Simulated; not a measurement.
# Te4Pb2Al2, PBE0: a self-consistent calculation at fixed positions

Program: an electronic-structure code (development build), plane waves with its own PAW datasets. The cell is a known structure type with other elements put in, at an estimated volume. It was generated, and needn't be a real material.

## Input

Lengths are in Å, energies in eV and positions fractional. Keys for the starting density, mixing and convergence are left out.

```yaml
crystal:
  lattice:
    - [0.0, 6.256243, 0.0]
    - [6.256243, 0.0, 0.0]
    - [3.128121, 3.128121, -6.178772]
  atoms:
    - { symbol: Te, position: [0.375, 0.375, 0.75] }
    - { symbol: Te, position: [0.625, 0.125, 0.25] }
    - { symbol: Te, position: [0.875, 0.875, 0.75] }
    - { symbol: Te, position: [0.125, 0.625, 0.25] }
    - { symbol: Pb, position: [0.0, 0.0, 0.0] }
    - { symbol: Pb, position: [0.75, 0.25, 0.5] }
    - { symbol: Al, position: [0.5, 0.5, 0.0] }
    - { symbol: Al, position: [0.25, 0.75, 0.5] }
kpoints:
  mp_grid: { grid: [2, 2, 2], shift: [0, 0, 0] }
magnetization:
  spin_polarized: false
scf:
  occupations: { method: cold, width: 0.0363 }
hamiltonian:
  pseudopotentials: { kind: paw }
  xc: pbe0
basis:
  ecutwfc: 420
```

## Result

The hybrid ran on the mesh above. Its free energy and density were then corrected to a 3×3×3 mesh, by adding the change that a PBE run showed between the two meshes.

- Free energy: -52819.5456 eV per cell, -6602.4432 eV per atom (its zero depends on the PAW datasets)
- Valence electrons: 98
- k-points at the start of the run: 4
- Spin: not polarised

Electrons near each atom are the smooth valence density's integral over a sphere (radii in Å: Te 1.40, Pb 1.40, Al 1.40). The spheres may overlap, only waves up to 11 Å⁻¹ are summed, and the values aren't ionic charges.

| Atom | Electrons |
|---|---|
| Te 1 | 14.31 |
| Te 2 | 14.31 |
| Te 3 | 14.31 |
| Te 4 | 14.31 |
| Pb 5 | 12.34 |
| Pb 6 | 12.34 |
| Al 7 | 1.97 |
| Al 8 | 1.97 |

Long-wave Fourier components of the smooth valence density, as its integral over the cell times exp(-iG·r), in electrons:

| h k l | d, Å | Re | Im |
|---|---|---|---|
| 0 1 0 | 5.582 | 9.51 | -9.51 |
| 0 1 1 | 5.582 | 9.51 | 9.51 |
| 1 0 0 | 5.582 | 9.51 | 9.51 |
| 1 0 1 | 5.582 | 9.51 | -9.51 |
| 1 1 0 | 3.597 | 19.3 | 43.3 |
| 1 1 2 | 3.597 | 19.3 | -43.3 |
| 1 -1 1 | 3.597 | 19.3 | 43.3 |
| 1 -1 -1 | 3.597 | 19.3 | -43.3 |
| 0 1 -1 | 3.440 | 7.82 | 7.82 |
| 1 0 -1 | 3.440 | 7.82 | -7.82 |
| 0 1 2 | 3.440 | 7.82 | -7.82 |
| 1 0 2 | 3.440 | 7.82 | 7.82 |
| 0 2 1 | 3.128 | -22.2 | 0.00 |
| 2 0 1 | 3.128 | -22.2 | 0.00 |

This state isn't known to be the ground state.
